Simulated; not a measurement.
# F6Ag2CGa, PBE: a self-consistent calculation at fixed positions

Program: an electronic-structure code (development build), plane waves with its own PAW datasets. The cell is a crystal's, with a point defect. It was generated, and needn't be a real material.

## Input

Lengths are in Å, energies in eV and positions fractional. Keys for the starting density, mixing and convergence are left out.

```yaml
crystal:
  lattice:
    - [-3.010312, 2.704595, 3.852987]
    - [2.910105, -2.957914, 3.969599]
    - [2.945116, 2.892718, -4.045919]
  atoms:
    - { symbol: F, position: [0.754288, 0.242303, 0.968293] }
    - { symbol: F, position: [0.221253, 0.256567, 0.477527] }
    - { symbol: F, position: [0.296452, 0.763462, 0.058803] }
    - { symbol: F, position: [0.72072, 0.705789, 0.449192] }
    - { symbol: Ag, position: [0.489908, 0.977885, 0.500485] }
    - { symbol: Ag, position: [0.047793, 0.525582, 0.509239] }
    - { symbol: C, position: [0.279874, 0.268696, 0.024712] }
    - { symbol: Ga, position: [0.70766, 0.73593, 0.978579] }
    - { symbol: F, position: [0.785969, 0.311244, 0.532619] }
    - { symbol: F, position: [0.238971, 0.720635, 0.479848] }
kpoints:
  mp_grid: { grid: [4, 4, 5], shift: [0.5, 0.5, 0.5] }
magnetization:
  spin_polarized: false
scf:
  occupations: { method: cold, width: 0.0109 }
  lower_state_search: "off"
hamiltonian:
  pseudopotentials: { kind: paw }
  xc: pbe
basis:
  ecutwfc: 420
```

## Result

- Free energy: -24046.4137 eV per cell, -2404.6414 eV per atom (its zero depends on the PAW datasets)
- Energy extrapolated to zero smearing: -24046.4137 eV per cell
- Valence electrons: 97
- k-points at the start of the run: 40
- Spin: not polarised

Electrons near each atom are the smooth valence density's integral over a sphere (radii in Å: F 0.96, Ag 1.40, C 1.06, Ga 1.40). The spheres may overlap, only waves up to 11 Å⁻¹ are summed, and the values aren't ionic charges.

| Atom | Electrons |
|---|---|
| F 1 | 6.74 |
| F 2 | 6.75 |
| F 3 | 6.79 |
| F 4 | 6.67 |
| Ag 5 | 18.99 |
| Ag 6 | 19.56 |
| C 7 | 2.81 |
| Ga 8 | 11.48 |
| F 9 | 6.68 |
| F 10 | 7.04 |

Long-wave Fourier components of the smooth valence density, as its integral over the cell times exp(-iG·r), in electrons:

| h k l | d, Å | Re | Im |
|---|---|---|---|
| 1 0 -1 | 4.745 | 0.00 | 12.4 |
| 0 1 -1 | 4.695 | 0.31 | 3.68 |
| 0 1 0 | 4.623 | -5.90 | 12.4 |
| 1 0 0 | 4.405 | -3.81 | 2.04 |
| 1 -1 0 | 4.091 | -28.8 | 7.04 |
| 0 0 1 | 3.994 | -28.7 | -1.41 |
| 1 1 -1 | 3.904 | 27.6 | -3.16 |
| 1 -1 -1 | 2.926 | 24.7 | 1.64 |
| 1 1 -2 | 2.889 | -24.1 | 1.38 |
| 0 2 -1 | 2.868 | -24.6 | -2.42 |
| 1 -1 1 | 2.793 | 24.4 | -2.02 |
| 2 0 -1 | 2.782 | -21.2 | 4.24 |
| 1 1 0 | 2.703 | -22.0 | -6.04 |
| 1 -2 0 | 2.488 | 1.85 | -3.42 |

This state isn't known to be the ground state.
